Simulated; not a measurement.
# NiPt3, PBE: a self-consistent calculation at fixed positions

Program: an electronic-structure code (development build), plane waves with its own PAW datasets. The cell is a known structure type with other elements put in, at an estimated volume. It was generated, and needn't be a real material.

## Input

Lengths are in Å, energies in eV and positions fractional. Keys for the starting density, mixing and convergence are left out.

```yaml
crystal:
  lattice:
    - [3.8516, 0.0, 0.0]
    - [0.0, 3.8516, 0.0]
    - [0.0, 0.0, 3.8516]
  atoms:
    - { symbol: Ni, position: [0.0, 0.0, 0.0] }
    - { symbol: Pt, position: [0.0, 0.5, 0.5] }
    - { symbol: Pt, position: [0.5, 0.0, 0.5] }
    - { symbol: Pt, position: [0.5, 0.5, 0.0] }
kpoints:
  mp_grid: { grid: [5, 5, 5], shift: [0.5, 0.5, 0.5] }
magnetization:
  spin_polarized: false
scf:
  occupations: { method: gaussian, width: 0.0453 }
  lower_state_search: "off"
hamiltonian:
  pseudopotentials: { kind: paw }
  xc: pbe
basis:
  ecutwfc: 420
```

## Result

- Free energy: -43408.8947 eV per cell, -10852.2237 eV per atom (its zero depends on the PAW datasets)
- Energy extrapolated to zero smearing: -43408.8878 eV per cell
- Valence electrons: 72
- k-points at the start of the run: 10
- Spin: not polarised

Electrons near each atom are the smooth valence density's integral over a sphere (radii in Å: Ni 1.38, Pt 1.40). The spheres may overlap, only waves up to 11 Å⁻¹ are summed, and the values aren't ionic charges.

| Atom | Electrons |
|---|---|
| Ni 1 | 17.68 |
| Pt 2 | 17.12 |
| Pt 3 | 17.12 |
| Pt 4 | 17.12 |

Long-wave Fourier components of the smooth valence density, as its integral over the cell times exp(-iG·r), in electrons:

| h k l | d, Å | Re | Im |
|---|---|---|---|
| 0 0 1 | 3.852 | 1.97 | 0.00 |
| 0 1 0 | 3.852 | 1.97 | 0.00 |
| 1 0 0 | 3.852 | 1.97 | 0.00 |
| 0 1 1 | 2.724 | 3.10 | 0.00 |
| 0 1 -1 | 2.724 | 3.10 | 0.00 |
| 1 0 1 | 2.724 | 3.10 | 0.00 |
| 1 0 -1 | 2.724 | 3.10 | 0.00 |
| 1 1 0 | 2.724 | 3.10 | 0.00 |
| 1 -1 0 | 2.724 | 3.10 | 0.00 |
| 1 1 1 | 2.224 | 34.0 | 0.00 |
| 1 1 -1 | 2.224 | 34.0 | 0.00 |
| 1 -1 1 | 2.224 | 34.0 | 0.00 |
| 1 -1 -1 | 2.224 | 34.0 | 0.00 |
| 0 0 2 | 1.926 | 28.0 | 0.00 |

This state isn't known to be the ground state.
